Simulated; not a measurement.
# O3NdCr, r2SCAN: a self-consistent calculation at fixed positions

Program: an electronic-structure code (development build), plane waves with its own PAW datasets. The cell is strained, with displaced atoms. It was generated, and needn't be a real material.

## Input

Lengths are in Å, energies in eV and positions fractional. Keys for the starting density, mixing and convergence are left out.

```yaml
crystal:
  lattice:
    - [3.935957, -0.032083, 0.014176]
    - [-0.032083, 3.895493, 0.018952]
    - [0.014176, 0.018952, 3.885039]
  atoms:
    - { symbol: O, position: [0.421651, 0.533222, 0.056712] }
    - { symbol: O, position: [0.037757, 0.446105, 0.541647] }
    - { symbol: O, position: [0.475646, 0.948576, 0.441027] }
    - { symbol: Nd, position: [0.96011, 0.979234, 0.980562] }
    - { symbol: Cr, position: [0.460235, 0.566146, 0.544891] }
kpoints:
  mp_grid: { grid: [5, 5, 5], shift: [0.5, 0.0, 0.5] }
magnetization:
  spin_polarized: false
scf:
  occupations: { method: fermi_dirac }
  lower_state_search: standard
hamiltonian:
  pseudopotentials: { kind: paw }
  xc: r2scan
basis:
  ecutwfc: 500
```

## Result

- Free energy: -12433.5826 eV per cell, -2486.7165 eV per atom (its zero depends on the PAW datasets)
- Energy extrapolated to zero smearing: -12433.3739 eV per cell
- Valence electrons: 46
- k-points at the start of the run: 63
- Spin: not polarised

Electrons near each atom are the smooth valence density's integral over a sphere (radii in Å: O 0.95, Nd 1.40, Cr 1.40). The spheres may overlap, only waves up to 11 Å⁻¹ are summed, and the values aren't ionic charges.

| Atom | Electrons |
|---|---|
| O 1 | 5.74 |
| O 2 | 5.78 |
| O 3 | 5.95 |
| Nd 4 | 11.48 |
| Cr 5 | 15.80 |

Long-wave Fourier components of the smooth valence density, as the integral over the cell of the density times exp(-iG·r), in electrons:

| h k l | d, Å | Re | Im |
|---|---|---|---|
| 1 0 0 | 3.936 | -6.62 | -4.93 |
| 0 1 0 | 3.895 | -6.39 | 6.45 |
| 0 0 1 | 3.885 | -6.57 | 1.75 |
| 1 -1 0 | 2.791 | 8.37 | 12.1 |
| 1 0 1 | 2.775 | 10.0 | 5.51 |
| 0 1 1 | 2.764 | 9.75 | -4.26 |
| 1 0 -1 | 2.755 | 10.5 | 0.97 |
| 1 1 0 | 2.746 | 10.2 | -0.48 |
| 0 1 -1 | 2.737 | 9.64 | 0.84 |
| 1 -1 -1 | 2.269 | 8.17 | -5.98 |
| 1 -1 1 | 2.265 | 6.38 | -2.59 |
| 1 1 1 | 2.255 | 6.36 | 7.17 |
| 1 1 -1 | 2.230 | 6.14 | 3.94 |
| 2 0 0 | 1.968 | 15.5 | 6.54 |

This state isn't known to be the ground state. Spin polarisation was switched off, and a magnetic state may lie much lower.
